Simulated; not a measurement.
# TlS2Cr, PBE: a self-consistent calculation at fixed positions

Program: an electronic-structure code (development build), plane waves with its own PAW datasets. The cell is a slab in vacuum. It was generated, and needn't be a real material.

## Input

Lengths are in Å, energies in eV and positions fractional. Keys for the starting density, mixing and convergence are left out.

```yaml
crystal:
  lattice:
    - [7.757886, 0.0, 0.0]
    - [0.769485, -3.553725, 0.0]
    - [0.0, 0.0, 15.493956]
  atoms:
    - { symbol: Tl, position: [0.476889, 0.685839, 0.06938] }
    - { symbol: S, position: [0.156289, 0.276926, 0.118233] }
    - { symbol: Cr, position: [0.976622, 0.903655, 0.052015] }
    - { symbol: S, position: [0.872638, 0.941833, 0.173852] }
kpoints:
  mp_grid: { grid: [3, 5, 1], shift: [0.0, 0.5, 0.0] }
magnetization:
  spin_polarized: false
scf:
  occupations: { method: fermi_dirac }
  lower_state_search: "off"
hamiltonian:
  pseudopotentials: { kind: paw }
  xc: pbe
basis:
  ecutwfc: 420
```

## Result

- Free energy: -16623.3025 eV per cell, -4155.8256 eV per atom (its zero depends on the PAW datasets)
- Energy extrapolated to zero smearing: -16623.1882 eV per cell
- Valence electrons: 39
- k-points at the start of the run: 8
- Spin: not polarised

Electrons near each atom are the smooth valence density's integral over a sphere (radii in Å: Tl 1.40, S 1.32, Cr 1.40). The spheres may overlap, only waves up to 11 Å⁻¹ are summed, and the values aren't ionic charges.

| Atom | Electrons |
|---|---|
| Tl 1 | 11.13 |
| S 2 | 5.16 |
| Cr 3 | 13.32 |
| S 4 | 5.26 |

Long-wave Fourier components of the smooth valence density, as its integral over the cell times exp(-iG·r), in electrons:

| h k l | d, Å | Re | Im |
|---|---|---|---|
| 0 0 1 | 15.494 | 31.4 | -18.9 |
| 0 0 2 | 7.747 | 15.1 | -26.5 |
| 1 0 0 | 7.582 | 8.11 | -0.38 |
| 1 0 1 | 6.810 | 5.89 | -5.71 |
| 1 0 -1 | 6.810 | 5.33 | 3.39 |
| 1 0 2 | 5.419 | -0.07 | -6.59 |
| 1 0 -2 | 5.419 | 2.37 | 2.91 |
| 0 0 3 | 5.165 | 1.97 | -22.9 |
| 1 0 3 | 4.269 | -3.39 | -2.15 |
| 1 0 -3 | 4.269 | 2.49 | 1.55 |
| 0 0 4 | 3.873 | -3.67 | -16.4 |
| 2 0 0 | 3.791 | 16.6 | 5.70 |
| 2 0 1 | 3.683 | 18.4 | -1.32 |
| 2 0 -1 | 3.683 | 12.7 | 9.75 |

This state isn't known to be the ground state.
